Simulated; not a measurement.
# ReAg2Br6, LDA: a self-consistent calculation at fixed positions

Program: an electronic-structure code (development build), plane waves with its own PAW datasets. The cell is a known structure type with other elements put in, then strained and with its atoms displaced. It was generated, and needn't be a real material.

## Input

Lengths are in Å, energies in eV and positions fractional. Keys for the starting density, mixing and convergence are left out.

```yaml
crystal:
  lattice:
    - [7.071017, 0.164394, -0.1053]
    - [-3.393139, 5.675425, 0.111473]
    - [-3.577392, 1.894638, 5.636206]
  atoms:
    - { symbol: Re, position: [0.545008, 0.487287, 0.538719] }
    - { symbol: Ag, position: [0.702907, 0.191898, 0.278871] }
    - { symbol: Ag, position: [0.214391, 0.764789, 0.715039] }
    - { symbol: Br, position: [0.37878, 0.25947, 0.259658] }
    - { symbol: Br, position: [0.742127, 0.866448, 0.259034] }
    - { symbol: Br, position: [0.127049, 0.67639, 0.211816] }
    - { symbol: Br, position: [0.632594, 0.725987, 0.730183] }
    - { symbol: Br, position: [0.254908, 0.116636, 0.760667] }
    - { symbol: Br, position: [0.839397, 0.361734, 0.75963] }
kpoints:
  mp_grid: { grid: [3, 4, 3], shift: [0.0, 0.0, 0.0] }
magnetization:
  spin_polarized: false
scf:
  occupations: { method: cold, width: 0.0105 }
  lower_state_search: "off"
hamiltonian:
  pseudopotentials: { kind: paw }
  xc: lda
basis:
  ecutwfc: 420
```

## Result

- Free energy: -41686.1493 eV per cell, -4631.7944 eV per atom (its zero depends on the PAW datasets)
- Energy extrapolated to zero smearing: -41686.1492 eV per cell
- Valence electrons: 95
- k-points at the start of the run: 19
- Spin: not polarised

Electrons near each atom are the smooth valence density's integral over a sphere (radii in Å: Re 1.40, Ag 1.40, Br 1.40). The spheres may overlap, only waves up to 11 Å⁻¹ are summed, and the values aren't ionic charges.

| Atom | Electrons |
|---|---|
| Re 1 | 14.04 |
| Ag 2 | 18.07 |
| Ag 3 | 17.99 |
| Br 4 | 6.15 |
| Br 5 | 6.19 |
| Br 6 | 5.96 |
| Br 7 | 6.27 |
| Br 8 | 6.14 |
| Br 9 | 6.47 |

Long-wave Fourier components of the smooth valence density, as its integral over the cell times exp(-iG·r), in electrons:

| h k l | d, Å | Re | Im |
|---|---|---|---|
| 1 0 0 | 5.743 | -14.4 | 4.00 |
| 1 -1 -1 | 5.623 | -14.8 | 0.44 |
| 0 0 1 | 5.561 | -17.9 | 2.74 |
| 0 1 0 | 5.402 | -4.07 | 1.20 |
| 1 0 -1 | 4.990 | -12.3 | -9.00 |
| 0 1 1 | 4.784 | -15.4 | -7.72 |
| 1 -1 0 | 4.730 | -15.5 | -11.1 |
| 2 -1 -1 | 3.531 | 25.8 | 4.31 |
| 1 -1 -2 | 3.466 | 32.1 | 4.38 |
| 1 1 0 | 3.440 | 26.2 | 8.05 |
| 1 0 1 | 3.427 | 31.7 | 1.35 |
| 0 1 -1 | 3.342 | 29.0 | 6.63 |
| 1 -2 -1 | 3.303 | 23.9 | -2.96 |
| 2 0 -1 | 3.034 | -1.67 | 7.30 |

This state isn't known to be the ground state.
